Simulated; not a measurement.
# Y2Ge4Rh4, a composed functional: a self-consistent calculation at fixed positions

Program: an electronic-structure code (development build), plane waves with its own PAW datasets. The cell is a slab in vacuum. It was generated, and needn't be a real material.

## Input

Lengths are in Å, energies in eV and positions fractional. Keys for the starting density, mixing and convergence are left out.

```yaml
crystal:
  lattice:
    - [4.119765, 0.0, 0.0]
    - [2.012252, -5.548196, 0.0]
    - [0.0, 0.0, 23.64773664]
  atoms:
    - { symbol: "Y", position: [0.884711, 0.240676, 0.48056471] }
    - { symbol: "Y", position: [0.754819, 0.524368, 0.64055757] }
    - { symbol: Ge, position: [0.342601, 0.320021, 0.38135825] }
    - { symbol: Ge, position: [0.225797, 0.591941, 0.54234008] }
    - { symbol: Ge, position: [0.560136, 0.89005, 0.420128] }
    - { symbol: Ge, position: [0.421955, 0.187056, 0.57912284] }
    - { symbol: Rh, position: [0.178686, 0.670374, 0.4383232] }
    - { symbol: Rh, position: [0.04131, 0.955954, 0.6017639] }
    - { symbol: Rh, position: [0.743027, 0.531806, 0.35944243] }
    - { symbol: Rh, position: [0.603518, 0.824057, 0.52157096] }
kpoints:
  mp_grid: { grid: [5, 3, 1], shift: [0.0, 0.0, 0.0] }
magnetization:
  spin_polarized: false
scf:
  occupations: { method: fermi_dirac }
  lower_state_search: "off"
hamiltonian:
  pseudopotentials: { kind: paw }
  xc: { exchange: r2scan, correlation: pbe }
efield:
  axis: 3
  dipole_correction: true
basis:
  ecutwfc: 500
```

## Result

- Free energy: -50589.9808 eV per cell, -5058.9981 eV per atom (its zero depends on the PAW datasets)
- Energy extrapolated to zero smearing: -50589.8584 eV per cell
- Valence electrons: 146
- k-points at the start of the run: 8
- Spin: not polarised

Electrons near each atom are the smooth valence density's integral over a sphere (radii in Å: Y 1.40, Ge 1.40, Rh 1.40). The spheres may overlap, only waves up to 11 Å⁻¹ are summed, and the values aren't ionic charges.

| Atom | Electrons |
|---|---|
| Y 1 | 8.80 |
| Y 2 | 8.70 |
| Ge 3 | 13.24 |
| Ge 4 | 13.41 |
| Ge 5 | 13.35 |
| Ge 6 | 13.32 |
| Rh 7 | 16.50 |
| Rh 8 | 16.30 |
| Rh 9 | 16.25 |
| Rh 10 | 16.50 |

Long-wave Fourier components of the smooth valence density, as its integral over the cell times exp(-iG·r), in electrons:

| h k l | d, Å | Re | Im |
|---|---|---|---|
| 0 0 1 | 23.648 | -122 | -5.88 |
| 0 0 2 | 11.824 | 64.7 | 6.53 |
| 0 0 3 | 7.883 | -4.95 | -0.54 |
| 0 0 4 | 5.912 | -30.4 | -8.52 |
| 0 1 0 | 5.548 | -9.50 | 18.0 |
| 0 1 1 | 5.402 | 4.51 | -2.28 |
| 0 1 -1 | 5.402 | 2.93 | -33.1 |
| 0 1 2 | 5.023 | 5.20 | -5.07 |
| 0 1 -2 | 5.023 | 10.9 | 38.5 |
| 0 0 5 | 4.729 | 34.3 | 14.7 |
| 0 1 3 | 4.537 | -8.19 | 1.04 |
| 0 1 -3 | 4.537 | -20.4 | -31.0 |
| 0 1 4 | 4.046 | -0.83 | 9.58 |
| 0 1 -4 | 4.046 | 16.4 | 14.3 |

This state isn't known to be the ground state.
